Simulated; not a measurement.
# O4YRu2, LDA with spin-orbit coupling: a self-consistent calculation at fixed positions

Program: an electronic-structure code (development build), plane waves with its own PAW datasets. The cell is a crystal's, with a point defect. It was generated, and needn't be a real material.

## Input

Lengths are in Å, energies in eV and positions fractional. Keys for the starting density, mixing and convergence are left out.

```yaml
crystal:
  lattice:
    - [3.534015, 0.013441, 0.013831]
    - [0.013441, 3.548329, 0.004849]
    - [0.033833, 0.011861, 8.677574]
  atoms:
    - { symbol: O, position: [0.481253, 0.980418, 0.846926] }
    - { symbol: O, position: [0.004799, 0.49819, 0.848599] }
    - { symbol: O, position: [0.510915, 0.006358, 0.148646] }
    - { symbol: O, position: [0.009798, 0.497942, 0.141582] }
    - { symbol: "Y", position: [0.975212, 0.993233, 0.998173] }
    - { symbol: Ru, position: [0.499141, 0.499931, 0.734569], spin: 2, spin_axis: [0.60552, -0.2352, -0.76028] }
    - { symbol: Ru, position: [0.514805, 0.484114, 0.251951], spin: 2, spin_axis: [0.60552, -0.2352, -0.76028] }
kpoints:
  mp_grid: { grid: [5, 5, 2], shift: [0.0, 0.0, 0.5] }
magnetization:
  noncollinear: true
  spin_orbit: true
scf:
  occupations: { method: fermi_dirac }
hamiltonian:
  pseudopotentials: { kind: paw_fr }
  xc: lda
basis:
  ecutwfc: 420
```

## Result

- Free energy: -17484.0689 eV per cell, -2497.7241 eV per atom (its zero depends on the PAW datasets)
- Energy extrapolated to zero smearing: -17483.9730 eV per cell
- Valence electrons: 67
- k-points at the start of the run: 50
- Spin: spinor wavefunctions, with every site's spin moment under 0.01 μB

Electrons near each atom are the smooth valence density's integral over a sphere (radii in Å: O 0.95, Y 1.40, Ru 1.40). The spheres may overlap, only waves up to 11 Å⁻¹ are summed, and the values aren't ionic charges.

| Atom | Electrons |
|---|---|
| O 1 | 5.73 |
| O 2 | 5.73 |
| O 3 | 5.78 |
| O 4 | 5.76 |
| Y 5 | 9.58 |
| Ru 6 | 15.18 |
| Ru 7 | 15.31 |

Long-wave Fourier components of the smooth valence density, as its integral over the cell times exp(-iG·r), in electrons:

| h k l | d, Å | Re | Im |
|---|---|---|---|
| 0 0 1 | 8.677 | 22.0 | 0.36 |
| 0 0 2 | 4.339 | -22.8 | -2.13 |
| 0 1 0 | 3.548 | -15.3 | -0.53 |
| 1 0 0 | 3.534 | -15.3 | 1.25 |
| 0 1 1 | 3.287 | 5.13 | 0.36 |
| 1 0 1 | 3.282 | 8.78 | 0.72 |
| 0 1 -1 | 3.281 | 8.43 | 0.46 |
| 1 0 -1 | 3.264 | 5.54 | 0.32 |
| 0 0 3 | 2.893 | -8.53 | -0.59 |
| 1 0 2 | 2.751 | 23.1 | 1.70 |
| 0 1 2 | 2.750 | 21.2 | 2.62 |
| 0 1 -2 | 2.743 | 22.3 | -0.65 |
| 1 0 -2 | 2.730 | 21.8 | -1.39 |
| 1 1 0 | 2.513 | 4.91 | 0.70 |

This state isn't known to be the ground state.
